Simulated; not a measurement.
# Th2Br8, PBE: a self-consistent calculation at fixed positions

Program: an electronic-structure code (development build), plane waves with its own PAW datasets. The cell matches entry 4031208 of the Crystallography Open Database, at 1.050 times its volume per atom.

## Input

Lengths are in Å, energies in eV and positions fractional. Keys for the starting density, mixing and convergence are left out.

```yaml
crystal:
  lattice:
    - [-4.538182, 4.538182, 4.046305]
    - [4.538182, -4.538182, 4.046305]
    - [4.538182, 4.538182, -4.046305]
  atoms:
    - { symbol: Th, position: [0.125, 0.875, 0.25] }
    - { symbol: Th, position: [0.875, 0.125, 0.75] }
    - { symbol: Br, position: [0.357, 0.796, 0.561] }
    - { symbol: Br, position: [0.796, 0.735, 0.439] }
    - { symbol: Br, position: [0.735, 0.796, 0.939] }
    - { symbol: Br, position: [0.796, 0.357, 0.061] }
    - { symbol: Br, position: [0.643, 0.204, 0.439] }
    - { symbol: Br, position: [0.204, 0.643, 0.939] }
    - { symbol: Br, position: [0.265, 0.204, 0.061] }
    - { symbol: Br, position: [0.204, 0.265, 0.561] }
kpoints:
  mp_grid: { grid: [3, 3, 3], shift: [0.0, 0.0, 0.0] }
magnetization:
  spin_polarized: false
scf:
  occupations: { method: fermi_dirac }
  lower_state_search: "off"
hamiltonian:
  pseudopotentials: { kind: paw }
  xc: pbe
basis:
  ecutwfc: 420
```

## Result

- Free energy: -48750.0983 eV per cell, -4875.0098 eV per atom (its zero depends on the PAW datasets)
- Energy extrapolated to zero smearing: -48750.0983 eV per cell
- Valence electrons: 80
- k-points at the start of the run: 6
- Spin: not polarised

Electrons near each atom are the smooth valence density's integral over a sphere (radii in Å: Th 1.40, Br 1.40). The spheres may overlap, only waves up to 11 Å⁻¹ are summed, and the values aren't ionic charges.

| Atom | Electrons |
|---|---|
| Th 1 | 8.40 |
| Th 2 | 8.40 |
| Br 3 | 6.10 |
| Br 4 | 6.10 |
| Br 5 | 6.10 |
| Br 6 | 6.10 |
| Br 7 | 6.10 |
| Br 8 | 6.10 |
| Br 9 | 6.10 |
| Br 10 | 6.10 |

Long-wave Fourier components of the smooth valence density, as its integral over the cell times exp(-iG·r), in electrons:

| h k l | d, Å | Re | Im |
|---|---|---|---|
| 0 1 0 | 6.040 | 10.4 | 0.00 |
| 0 1 -1 | 6.040 | -10.4 | 0.00 |
| 1 0 0 | 6.040 | 10.4 | 0.00 |
| 1 0 -1 | 6.040 | 10.4 | 0.00 |
| 1 -1 1 | 4.538 | -18.6 | 0.00 |
| 1 -1 -1 | 4.538 | 18.6 | 0.00 |
| 0 1 1 | 3.628 | -1.30 | 0.00 |
| 0 1 -2 | 3.628 | 1.30 | 0.00 |
| 1 0 1 | 3.628 | 1.30 | 0.00 |
| 1 0 -2 | 3.628 | 1.30 | 0.00 |
| 1 -2 0 | 3.628 | 1.30 | 0.00 |
| 1 -2 1 | 3.628 | 1.30 | 0.00 |
| 2 -1 0 | 3.628 | 1.30 | 0.00 |
| 2 -1 -1 | 3.628 | -1.30 | 0.00 |

This state isn't known to be the ground state.
